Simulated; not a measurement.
# Ba3Sb4Cd2, revPBE: a self-consistent calculation at fixed positions

Program: an electronic-structure code (development build), plane waves with its own PAW datasets. The cell is a crystal's, with a point defect. It was generated, and needn't be a real material.

## Input

Lengths are in Å, energies in eV and positions fractional. Keys for the starting density, mixing and convergence are left out.

```yaml
crystal:
  lattice:
    - [-0.043088, 4.964864, -0.107765]
    - [9.215711, -2.561372, -0.198912]
    - [3.19671, 0.131773, -7.302563]
  atoms:
    - { symbol: Ba, position: [0.153993, 0.285727, 0.414162] }
    - { symbol: Ba, position: [0.852071, 0.711313, 0.58409] }
    - { symbol: Sb, position: [0.023991, 0.011621, 0.989728] }
    - { symbol: Cd, position: [0.327873, 0.666066, 0.969558] }
    - { symbol: Cd, position: [0.677664, 0.336754, 0.028777] }
    - { symbol: Ba, position: [0.222886, 0.407196, 0.793421] }
    - { symbol: Sb, position: [0.783761, 0.583041, 0.194438] }
    - { symbol: Sb, position: [0.480336, 0.992041, 0.690476] }
    - { symbol: Sb, position: [0.522501, 0.00741, 0.312439] }
kpoints:
  mp_grid: { grid: [4, 2, 3], shift: [0.5, 0.5, 0.5] }
magnetization:
  spin_polarized: false
scf:
  occupations: { method: fermi_dirac, width: 0.0744 }
  lower_state_search: "off"
hamiltonian:
  pseudopotentials: { kind: paw }
  xc: revpbe
basis:
  ecutwfc: 420
```

## Result

- Free energy: -60353.8464 eV per cell, -6705.9829 eV per atom (its zero depends on the PAW datasets)
- Energy extrapolated to zero smearing: -60353.7910 eV per cell
- Valence electrons: 130
- k-points at the start of the run: 12
- Spin: not polarised

Electrons near each atom are the smooth valence density's integral over a sphere (radii in Å: Ba 1.40, Sb 1.40, Cd 1.40). The spheres may overlap, only waves up to 11 Å⁻¹ are summed, and the values aren't ionic charges.

| Atom | Electrons |
|---|---|
| Ba 1 | 7.37 |
| Ba 2 | 7.37 |
| Sb 3 | 12.89 |
| Cd 4 | 18.73 |
| Cd 5 | 18.82 |
| Ba 6 | 7.50 |
| Sb 7 | 13.05 |
| Sb 8 | 13.03 |
| Sb 9 | 13.02 |

Long-wave Fourier components of the smooth valence density, as its integral over the cell times exp(-iG·r), in electrons:

| h k l | d, Å | Re | Im |
|---|---|---|---|
| 0 1 0 | 8.318 | -0.68 | 1.40 |
| 0 0 1 | 7.207 | 32.8 | -3.94 |
| 0 1 1 | 7.166 | -22.2 | 5.68 |
| 1 -1 0 | 4.799 | -15.7 | -6.54 |
| 1 0 0 | 4.710 | -16.5 | 4.26 |
| 0 1 -1 | 4.567 | -13.0 | -5.18 |
| 0 2 1 | 4.536 | -9.60 | -5.74 |
| 1 0 1 | 4.274 | 19.8 | 0.05 |
| 0 2 0 | 4.159 | 15.9 | -6.08 |
| 1 -1 -1 | 4.151 | 12.0 | -2.25 |
| 0 1 2 | 3.984 | -5.27 | 2.83 |
| 1 -1 1 | 3.854 | -14.9 | -3.63 |
| 1 -2 0 | 3.761 | 0.05 | 5.11 |
| 1 1 1 | 3.752 | 42.9 | -0.68 |

This state isn't known to be the ground state.
